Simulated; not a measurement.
# Mg4Pt2Si2, a composed functional: a self-consistent calculation at fixed positions

Program: an electronic-structure code (development build), plane waves with its own PAW datasets. The cell is a slab in vacuum. It was generated, and needn't be a real material.

## Input

Lengths are in Å, energies in eV and positions fractional. Keys for the starting density, mixing and convergence are left out.

```yaml
crystal:
  lattice:
    - [4.252856, 0.0, 0.0]
    - [-0.194358, 8.772644, 0.0]
    - [0.0, 0.0, 12.567159]
  atoms:
    - { symbol: Mg, position: [0.733165, 0.400029, 0.226531] }
    - { symbol: Mg, position: [0.746807, 0.894244, 0.040041] }
    - { symbol: Mg, position: [0.744683, 0.061825, 0.248805] }
    - { symbol: Mg, position: [0.785075, 0.581417, 0.033424] }
    - { symbol: Pt, position: [0.724479, 0.750182, 0.250128] }
    - { symbol: Pt, position: [0.747303, 0.255336, 0.048511] }
    - { symbol: Si, position: [0.24379, 0.720181, 0.119748] }
    - { symbol: Si, position: [0.24421, 0.232301, 0.138795] }
kpoints:
  mp_grid: { grid: [4, 2, 1], shift: [0.0, 0.5, 0.0] }
magnetization:
  spin_polarized: false
scf:
  occupations: { method: fermi_dirac }
  lower_state_search: "off"
hamiltonian:
  pseudopotentials: { kind: paw }
  xc: { exchange: { rpbe: 0.69, pbe: 0.31 }, correlation: lyp }
basis:
  ecutwfc: 420
```

## Result

- Free energy: -34019.5077 eV per cell, -4252.4385 eV per atom (its zero depends on the PAW datasets)
- Energy extrapolated to zero smearing: -34019.4401 eV per cell
- Valence electrons: 84
- k-points at the start of the run: 4
- Spin: not polarised

Electrons near each atom are the smooth valence density's integral over a sphere (radii in Å: Mg 1.40, Pt 1.40, Si 1.40). The spheres may overlap, only waves up to 11 Å⁻¹ are summed, and the values aren't ionic charges.

| Atom | Electrons |
|---|---|
| Mg 1 | 8.92 |
| Mg 2 | 8.84 |
| Mg 3 | 8.82 |
| Mg 4 | 8.94 |
| Pt 5 | 16.80 |
| Pt 6 | 17.01 |
| Si 7 | 3.12 |
| Si 8 | 3.30 |

Long-wave Fourier components of the smooth valence density, as its integral over the cell times exp(-iG·r), in electrons:

| h k l | d, Å | Re | Im |
|---|---|---|---|
| 0 0 1 | 12.567 | 42.1 | -51.8 |
| 0 1 0 | 8.773 | -0.52 | 1.33 |
| 0 1 1 | 7.193 | 2.29 | -7.47 |
| 0 1 -1 | 7.193 | -7.50 | -5.48 |
| 0 0 2 | 6.284 | -4.70 | -26.0 |
| 0 1 2 | 5.108 | -8.63 | -8.04 |
| 0 1 -2 | 5.108 | 3.06 | -12.4 |
| 0 2 0 | 4.386 | -18.2 | 2.72 |
| 1 0 0 | 4.252 | -1.81 | 55.2 |
| 0 0 3 | 4.189 | 13.8 | 5.11 |
| 0 2 1 | 4.141 | -7.57 | 13.2 |
| 0 2 -1 | 4.141 | -11.4 | -9.28 |
| 1 0 1 | 4.027 | 35.1 | 29.5 |
| 1 0 -1 | 4.027 | -32.5 | 23.8 |

This state isn't known to be the ground state.
